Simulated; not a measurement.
# Tl3LuNEr3In, PBE: a self-consistent calculation at fixed positions

Program: an electronic-structure code (development build), plane waves with its own PAW datasets. The cell is a stack of two films. It was generated, and needn't be a real material.

## Input

Lengths are in Å, energies in eV and positions fractional. Keys for the starting density, mixing and convergence are left out.

```yaml
crystal:
  lattice:
    - [4.63703, 0.011868, 0.003793]
    - [-0.011868, -4.614371, 0.052]
    - [0.008469, -0.116096, 10.593023]
  atoms:
    - { symbol: Tl, position: [0.497536, 0.24664, 0.08649] }
    - { symbol: Tl, position: [0.010083, 0.240413, 0.33345] }
    - { symbol: Tl, position: [0.08514, 0.768139, 0.104896] }
    - { symbol: Lu, position: [0.499897, 0.765112, 0.324093] }
    - { symbol: "N", position: [0.278378, 0.719463, 0.816053] }
    - { symbol: Er, position: [0.751578, 0.79607, 0.850746] }
    - { symbol: Er, position: [0.259217, 0.681581, 0.614073] }
    - { symbol: Er, position: [0.263822, 0.23483, 0.843872] }
    - { symbol: In, position: [0.815127, 0.270539, 0.60807] }
kpoints:
  mp_grid: { grid: [4, 4, 2], shift: [0.5, 0.0, 0.0] }
magnetization:
  spin_polarized: false
scf:
  occupations: { method: fermi_dirac }
  lower_state_search: "off"
hamiltonian:
  pseudopotentials: { kind: paw }
  xc: pbe
basis:
  ecutwfc: 420
```

## Result

- Free energy: -91307.0170 eV per cell, -10145.2241 eV per atom (its zero depends on the PAW datasets)
- Energy extrapolated to zero smearing: -91306.2218 eV per cell
- Valence electrons: 148
- k-points at the start of the run: 16
- Spin: not polarised

Electrons near each atom are the smooth valence density's integral over a sphere (radii in Å: Tl 1.40, Lu 1.40, N 1.02, Er 1.40, In 1.40). The spheres may overlap, only waves up to 11 Å⁻¹ are summed, and the values aren't ionic charges.

| Atom | Electrons |
|---|---|
| Tl 1 | 11.40 |
| Tl 2 | 11.34 |
| Tl 3 | 11.38 |
| Lu 4 | 22.75 |
| N 5 | 4.90 |
| Er 6 | 20.13 |
| Er 7 | 20.20 |
| Er 8 | 20.23 |
| In 9 | 11.54 |

Long-wave Fourier components of the smooth valence density, as its integral over the cell times exp(-iG·r), in electrons:

| h k l | d, Å | Re | Im |
|---|---|---|---|
| 0 0 1 | 10.591 | 3.92 | 14.7 |
| 0 0 2 | 5.295 | -21.7 | 16.6 |
| 1 0 0 | 4.637 | -11.5 | -18.7 |
| 0 1 0 | 4.614 | 1.05 | 20.8 |
| 0 1 1 | 4.264 | 13.4 | -11.4 |
| 1 0 1 | 4.250 | 6.02 | 11.4 |
| 1 0 -1 | 4.245 | -7.16 | -8.22 |
| 0 1 -1 | 4.196 | 6.31 | -3.68 |
| 0 0 3 | 3.530 | 0.94 | 15.9 |
| 0 1 2 | 3.518 | -7.49 | 3.93 |
| 1 0 2 | 3.491 | -2.73 | -8.96 |
| 1 0 -2 | 3.486 | 15.9 | 14.2 |
| 0 1 -2 | 3.441 | 0.34 | -23.2 |
| 1 -1 0 | 3.279 | 1.08 | 23.1 |

This state isn't known to be the ground state.
